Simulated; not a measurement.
# Ga4Au4Ca4, a composed functional: a self-consistent calculation at fixed positions

Program: an electronic-structure code (development build), plane waves with its own PAW datasets. The cell is strained, with displaced atoms. It was generated, and needn't be a real material.

## Input

Lengths are in Å, energies in eV and positions fractional. Keys for the starting density, mixing and convergence are left out.

```yaml
crystal:
  lattice:
    - [7.364989, 0.044414, -0.073987]
    - [0.027703, 4.512695, 0.012189]
    - [-0.078569, 0.020752, 7.82463]
  atoms:
    - { symbol: Ga, position: [0.138967, 0.227928, 0.136811] }
    - { symbol: Ga, position: [0.289072, 0.781784, 0.591149] }
    - { symbol: Ga, position: [0.692597, 0.218465, 0.399857] }
    - { symbol: Ga, position: [0.816941, 0.699611, 0.940219] }
    - { symbol: Au, position: [0.285393, 0.242957, 0.402399] }
    - { symbol: Au, position: [0.234596, 0.736494, 0.898132] }
    - { symbol: Au, position: [0.78249, 0.24326, 0.073325] }
    - { symbol: Au, position: [0.696605, 0.746729, 0.624894] }
    - { symbol: Ca, position: [0.025914, 0.262236, 0.716094] }
    - { symbol: Ca, position: [0.475499, 0.755217, 0.194277] }
    - { symbol: Ca, position: [0.513329, 0.241792, 0.836487] }
    - { symbol: Ca, position: [0.984447, 0.737043, 0.306105] }
kpoints:
  mp_grid: { grid: [3, 4, 3], shift: [0.5, 0.5, 0.0] }
magnetization:
  spin_polarized: false
scf:
  occupations: { method: fermi_dirac, width: 0.0142 }
  lower_state_search: "off"
hamiltonian:
  pseudopotentials: { kind: paw }
  xc: { exchange: r2scan, correlation: pbe }
basis:
  ecutwfc: 500
```

## Result

- Free energy: -75098.5314 eV per cell, -6258.2110 eV per atom (its zero depends on the PAW datasets)
- Energy extrapolated to zero smearing: -75098.5305 eV per cell
- Valence electrons: 168
- k-points at the start of the run: 18
- Spin: not polarised

Electrons near each atom are the smooth valence density's integral over a sphere (radii in Å: Ga 1.40, Au 1.40, Ca 1.40). The spheres may overlap, only waves up to 11 Å⁻¹ are summed, and the values aren't ionic charges.

| Atom | Electrons |
|---|---|
| Ga 1 | 12.21 |
| Ga 2 | 12.13 |
| Ga 3 | 11.91 |
| Ga 4 | 12.26 |
| Au 5 | 18.01 |
| Au 6 | 17.96 |
| Au 7 | 18.12 |
| Au 8 | 17.86 |
| Ca 9 | 8.41 |
| Ca 10 | 8.44 |
| Ca 11 | 8.49 |
| Ca 12 | 8.47 |

Long-wave Fourier components of the smooth valence density, as its integral over the cell times exp(-iG·r), in electrons:

| h k l | d, Å | Re | Im |
|---|---|---|---|
| 0 0 1 | 7.823 | 4.95 | -0.74 |
| 1 0 0 | 7.364 | 1.08 | -0.65 |
| 1 0 -1 | 5.417 | 15.6 | 12.4 |
| 1 0 1 | 5.309 | 13.3 | 3.55 |
| 0 1 0 | 4.512 | 1.57 | -0.40 |
| 0 1 1 | 3.918 | -36.3 | -3.60 |
| 0 0 2 | 3.912 | 11.2 | 1.96 |
| 0 1 -1 | 3.900 | 25.0 | 4.02 |
| 1 1 0 | 3.869 | -0.18 | -7.53 |
| 1 -1 0 | 3.827 | -6.26 | 1.18 |
| 2 0 0 | 3.682 | -49.1 | -4.10 |
| 1 0 -2 | 3.484 | -16.5 | 11.2 |
| 1 1 -1 | 3.476 | 12.8 | -3.90 |
| 1 1 1 | 3.460 | 17.1 | -1.76 |

This state isn't known to be the ground state.
